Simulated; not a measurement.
# NbCrF6, PBE with spin-orbit coupling: a self-consistent calculation at fixed positions

Program: an electronic-structure code (development build), plane waves with its own PAW datasets. The cell matches entry 4030623 of the Crystallography Open Database, at 1.000 times its volume per atom.

## Input

Lengths are in Å, energies in eV and positions fractional. Keys for the starting density, mixing and convergence are left out.

```yaml
crystal:
  lattice:
    - [0.0, 5.540123, 0.0]
    - [5.540123, 0.0, 0.0]
    - [2.770062, 2.770062, -4.226442]
  atoms:
    - { symbol: Nb, position: [0.0, 0.0, 0.0], spin: 1, spin_axis: [0.48068, 0.48068, -0.73341] }
    - { symbol: Cr, position: [0.5, 0.5, 0.0], spin: 3, spin_axis: [0.48068, 0.48068, -0.73341] }
    - { symbol: F, position: [0.244, 0.244, 0.0] }
    - { symbol: F, position: [0.244, 0.756, 0.0] }
    - { symbol: F, position: [0.756, 0.756, 0.0] }
    - { symbol: F, position: [0.756, 0.244, 0.0] }
    - { symbol: F, position: [0.216, 0.216, 0.568] }
    - { symbol: F, position: [0.784, 0.784, 0.432] }
kpoints:
  mp_grid: { grid: [4, 4, 4], shift: [0.0, 0.0, 0.5] }
magnetization:
  noncollinear: true
  spin_orbit: true
scf:
  occupations: { method: fermi_dirac }
hamiltonian:
  pseudopotentials: { kind: paw_fr }
  xc: pbe
basis:
  ecutwfc: 420
```

## Result

- Free energy: -12785.5014 eV per cell, -1598.1877 eV per atom (its zero depends on the PAW datasets)
- Energy extrapolated to zero smearing: -12785.4463 eV per cell
- Valence electrons: 69
- k-points at the start of the run: 20
- Spin: spinor wavefunctions
- Total spin moment of the cell: about (0.2, 0.2, -3.4) μB

Electrons near each atom are the smooth valence density's integral over a sphere (radii in Å: Nb 1.40, Cr 1.40, F 0.96). The spheres may overlap, only waves up to 11 Å⁻¹ are summed, and the values aren't ionic charges. The spin moments are the program's own, under a smooth weight round each atom that overlaps its neighbours', so an atom can show some of a neighbour's spin and they needn't add up to the total.

| Atom | Electrons | Spin moment (x, y, z), μB |
|---|---|---|
| Nb 1 | 12.80 | -0.02, -0.02, 0.41 |
| Cr 2 | 13.32 | 0.16, 0.16, -3.40 |
| F 3 | 6.80 | 0.00, 0.00, -0.08 |
| F 4 | 6.80 | 0.01, 0.01, -0.08 |
| F 5 | 6.80 | 0.00, 0.00, -0.08 |
| F 6 | 6.80 | 0.01, 0.01, -0.08 |
| F 7 | 6.79 | 0.00, 0.00, -0.05 |
| F 8 | 6.79 | 0.00, 0.00, -0.05 |

Long-wave Fourier components of the smooth valence density, as its integral over the cell times exp(-iG·r), in electrons:

| h k l | d, Å | Re | Im |
|---|---|---|---|
| 0 1 1 | 4.634 | 1.53 | 0.00 |
| 1 0 1 | 4.634 | 1.53 | 0.00 |
| 0 1 0 | 4.634 | 1.53 | 0.00 |
| 1 0 0 | 4.634 | 1.53 | 0.00 |
| 0 0 1 | 4.226 | 33.4 | 0.00 |
| 1 -1 0 | 3.917 | 31.3 | 0.00 |
| 1 1 1 | 3.917 | 31.3 | 0.00 |
| 1 1 2 | 2.873 | 5.80 | 0.00 |
| 1 -1 1 | 2.873 | 5.80 | 0.00 |
| 1 -1 -1 | 2.873 | 5.80 | 0.00 |
| 1 1 0 | 2.873 | 5.80 | 0.00 |
| 0 2 1 | 2.770 | 4.64 | 0.00 |
| 2 0 1 | 2.770 | 4.64 | 0.00 |
| 0 1 2 | 2.511 | -7.94 | 0.00 |

This state isn't known to be the ground state.
